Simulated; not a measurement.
# SnBr2, PBE: a self-consistent calculation at fixed positions

Program: an electronic-structure code (development build), plane waves with its own PAW datasets. The system is an isolated atom, molecule or cluster in a periodic box.

## Input

Lengths are in Å, energies in eV and positions fractional. Keys for the starting density, mixing and convergence are left out.

```yaml
crystal:
  lattice:
    - [16.072861, 0.0, 0.0]
    - [0.0, 16.072861, 0.0]
    - [0.0, 0.0, 16.072861]
  atoms:
    - { symbol: Sn, position: [0.5, 0.5, 0.5] }
    - { symbol: Br, position: [0.632207038, 0.5, 0.591716058] }
    - { symbol: Br, position: [0.367792962, 0.5, 0.591716058] }
kpoints:
  mp_grid: { grid: [1, 1, 1], shift: [0.0, 0.0, 0.0] }
magnetization:
  spin_polarized: false
scf:
  occupations: { method: fermi_dirac }
  lower_state_search: "off"
hamiltonian:
  pseudopotentials: { kind: paw }
  xc: pbe
basis:
  ecutwfc: 420
```

## Result

- Free energy: -11592.0368 eV per cell, -3864.0123 eV per atom (its zero depends on the PAW datasets)
- Energy extrapolated to zero smearing: -11592.0368 eV per cell
- Valence electrons: 28
- k-points at the start of the run: 1
- Spin: not polarised

Electrons near each atom are the smooth valence density's integral over a sphere (radii in Å: Sn 1.40, Br 1.40). The spheres may overlap, only waves up to 11 Å⁻¹ are summed, and the values aren't ionic charges.

| Atom | Electrons |
|---|---|
| Sn 1 | 12.03 |
| Br 2 | 6.03 |
| Br 3 | 6.03 |

Long-wave Fourier components of the smooth valence density, as its integral over the cell times exp(-iG·r), in electrons:

| h k l | d, Å | Re | Im |
|---|---|---|---|
| 0 0 1 | 16.073 | -25.0 | 7.58 |
| 0 1 0 | 16.073 | -27.2 | 0.00 |
| 1 0 0 | 16.073 | -22.7 | 0.00 |
| 0 1 1 | 11.365 | 24.3 | -7.33 |
| 0 1 -1 | 11.365 | 24.3 | 7.33 |
| 1 0 1 | 11.365 | 20.6 | -4.97 |
| 1 0 -1 | 11.365 | 20.6 | 4.97 |
| 1 1 0 | 11.365 | 22.1 | 0.00 |
| 1 -1 0 | 11.365 | 22.1 | 0.00 |
| 1 1 1 | 9.280 | -20.1 | 4.81 |
| 1 1 -1 | 9.280 | -20.1 | -4.81 |
| 1 -1 1 | 9.280 | -20.1 | 4.81 |
| 1 -1 -1 | 9.280 | -20.1 | -4.81 |
| 0 0 2 | 8.036 | 17.6 | -11.5 |

This state isn't known to be the ground state.
